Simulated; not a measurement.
# Au4Ce2, PBE: a self-consistent calculation at fixed positions

Program: an electronic-structure code (development build), plane waves with its own PAW datasets. The cell is a known structure type with other elements put in, at an estimated volume. It was generated, and needn't be a real material.

## Input

Lengths are in Å, energies in eV and positions fractional. Keys for the starting density, mixing and convergence are left out.

```yaml
crystal:
  lattice:
    - [1.86472179, 5.59416637, -4.65099616]
    - [3.72944458, 0.0, 0.0]
    - [-1.86472179, 1.86472279, 4.65099616]
  atoms:
    - { symbol: Au, position: [0.3375, 0.325, 0.9875], spin: 0.0 }
    - { symbol: Au, position: [0.8375, 0.325, 0.4875], spin: 0.0 }
    - { symbol: Au, position: [0.1625, 0.675, 0.5125], spin: 0.0 }
    - { symbol: Au, position: [0.6625, 0.675, 0.0125], spin: 0.0 }
    - { symbol: Ce, position: [0.0, 0.0, 0.0], spin: 1.0 }
    - { symbol: Ce, position: [0.5, 0.0, 0.5], spin: -1.0 }
kpoints:
  mp_grid: { grid: [3, 5, 4], shift: [0.5, 0.0, 0.5] }
magnetization:
  spin_polarized: true
scf:
  occupations: { method: fermi_dirac, width: 0.0133 }
hamiltonian:
  pseudopotentials: { kind: paw }
  xc: pbe
basis:
  ecutwfc: 420
```

## Result

- Free energy: -65752.3408 eV per cell, -10958.7235 eV per atom (its zero depends on the PAW datasets)
- Energy extrapolated to zero smearing: -65752.3376 eV per cell
- Valence electrons: 100
- k-points at the start of the run: 30
- Spin: collinear
- Total spin moment of the cell: about 0.0 μB

Electrons near each atom are the smooth valence density's integral over a sphere (radii in Å: Au 1.40, Ce 1.40). The spheres may overlap, only waves up to 11 Å⁻¹ are summed, and the values aren't ionic charges. The spin moments are the program's own, from other spheres that don't overlap.

| Atom | Electrons | Spin moment, μB |
|---|---|---|
| Au 1 | 17.90 | 0.00 |
| Au 2 | 17.90 | 0.00 |
| Au 3 | 17.90 | 0.00 |
| Au 4 | 17.90 | 0.00 |
| Ce 5 | 9.38 | 0.57 |
| Ce 6 | 9.38 | -0.57 |

Long-wave Fourier components of the smooth valence density, as the integral over the cell of the density times exp(-iG·r), in electrons:

| h k l | d, Å | Re | Im |
|---|---|---|---|
| 1 0 -1 | 4.651 | -20.7 | 0.00 |
| 1 0 1 | 3.462 | -12.6 | 0.00 |
| 0 1 0 | 3.462 | -12.6 | 0.00 |
| 1 1 -1 | 3.462 | -12.5 | 0.00 |
| 2 0 0 | 3.462 | -12.6 | 0.00 |
| 1 -1 1 | 2.637 | 48.4 | 0.00 |
| 2 1 0 | 2.637 | 48.4 | 0.00 |
| 0 0 2 | 2.384 | 41.5 | 0.00 |
| 1 -1 -1 | 2.384 | 41.5 | 0.00 |
| 2 1 -2 | 2.384 | 41.5 | 0.00 |
| 3 0 -1 | 2.384 | 41.5 | 0.00 |
| 2 0 -2 | 2.325 | -6.07 | 0.00 |
| 1 1 1 | 2.294 | -15.2 | 0.00 |
| 0 1 -2 | 2.294 | -15.2 | 0.00 |

This state isn't known to be the ground state. An open f shell has many self-consistent states, and a run often ends in a higher one.
